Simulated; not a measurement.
# O8ZnMgNa4Si2, RPBE: a self-consistent calculation at fixed positions

Program: an electronic-structure code (development build), plane waves with its own PAW datasets. The cell is a crystal's, with a point defect. It was generated, and needn't be a real material.

## Input

Lengths are in Å, energies in eV and positions fractional. Keys for the starting density, mixing and convergence are left out.

```yaml
crystal:
  lattice:
    - [7.087635, 0.022324, -0.131429]
    - [0.017452, 5.57126, 0.050168]
    - [-0.09577, 0.048128, 5.158597]
  atoms:
    - { symbol: O, position: [0.701754, 0.590918, 0.435392] }
    - { symbol: O, position: [0.227769, 0.422703, 0.948174] }
    - { symbol: O, position: [0.28475, 0.715482, 0.309593] }
    - { symbol: O, position: [0.797246, 0.273195, 0.84022] }
    - { symbol: Zn, position: [0.992531, 0.188769, 0.006997] }
    - { symbol: Mg, position: [0.506374, 0.782321, 0.45738] }
    - { symbol: O, position: [0.92987, 0.205259, 0.373735] }
    - { symbol: O, position: [0.431921, 0.80779, 0.865346] }
    - { symbol: O, position: [0.560492, 0.17222, 0.416022] }
    - { symbol: O, position: [0.063327, 0.860773, 0.937345] }
    - { symbol: Na, position: [0.50861, 0.189096, 0.987144] }
    - { symbol: Na, position: [0.000257, 0.825219, 0.459944] }
    - { symbol: Na, position: [0.742387, 0.66696, 0.005348] }
    - { symbol: Na, position: [0.245066, 0.341072, 0.474119] }
    - { symbol: Si, position: [0.253412, 0.683213, 0.992534] }
    - { symbol: Si, position: [0.742072, 0.301821, 0.515666] }
kpoints:
  mp_grid: { grid: [3, 3, 4], shift: [0.0, 0.5, 0.5] }
magnetization:
  spin_polarized: false
scf:
  occupations: { method: fermi_dirac, width: 0.1158 }
  lower_state_search: "off"
hamiltonian:
  pseudopotentials: { kind: paw }
  xc: rpbe
basis:
  ecutwfc: 420
```

## Result

- Free energy: -17052.4224 eV per cell, -1065.7764 eV per atom (its zero depends on the PAW datasets)
- Energy extrapolated to zero smearing: -17052.4224 eV per cell
- Valence electrons: 114
- k-points at the start of the run: 18
- Spin: not polarised

Electrons near each atom are the smooth valence density's integral over a sphere (radii in Å: O 0.95, Zn 1.40, Mg 1.40, Na 1.40, Si 1.40). The spheres may overlap, only waves up to 11 Å⁻¹ are summed, and the values aren't ionic charges.

| Atom | Electrons |
|---|---|
| O 1 | 5.90 |
| O 2 | 5.94 |
| O 3 | 5.93 |
| O 4 | 5.94 |
| Zn 5 | 12.47 |
| Mg 6 | 10.35 |
| O 7 | 5.86 |
| O 8 | 5.85 |
| O 9 | 5.89 |
| O 10 | 5.81 |
| Na 11 | 8.49 |
| Na 12 | 8.42 |
| Na 13 | 8.35 |
| Na 14 | 8.36 |
| Si 15 | 7.90 |
| Si 16 | 7.14 |

Long-wave Fourier components of the smooth valence density, as its integral over the cell times exp(-iG·r), in electrons:

| h k l | d, Å | Re | Im |
|---|---|---|---|
| 1 0 0 | 7.084 | 0.99 | 0.86 |
| 0 1 0 | 5.571 | 0.21 | -1.79 |
| 0 0 1 | 5.155 | 3.64 | -6.63 |
| 1 1 0 | 4.393 | 8.04 | -7.69 |
| 1 -1 0 | 4.364 | -0.09 | 9.85 |
| 1 0 -1 | 4.244 | 9.30 | 0.05 |
| 1 0 1 | 4.096 | 6.40 | -0.21 |
| 0 1 1 | 3.819 | 5.47 | -8.25 |
| 0 1 -1 | 3.749 | -0.53 | -9.55 |
| 2 0 0 | 3.542 | 9.86 | -0.37 |
| 1 -1 -1 | 3.394 | -2.93 | 1.74 |
| 1 1 -1 | 3.358 | 0.99 | -1.97 |
| 1 1 1 | 3.330 | 2.03 | -3.63 |
| 1 -1 1 | 3.271 | 0.03 | -3.57 |

This state isn't known to be the ground state.
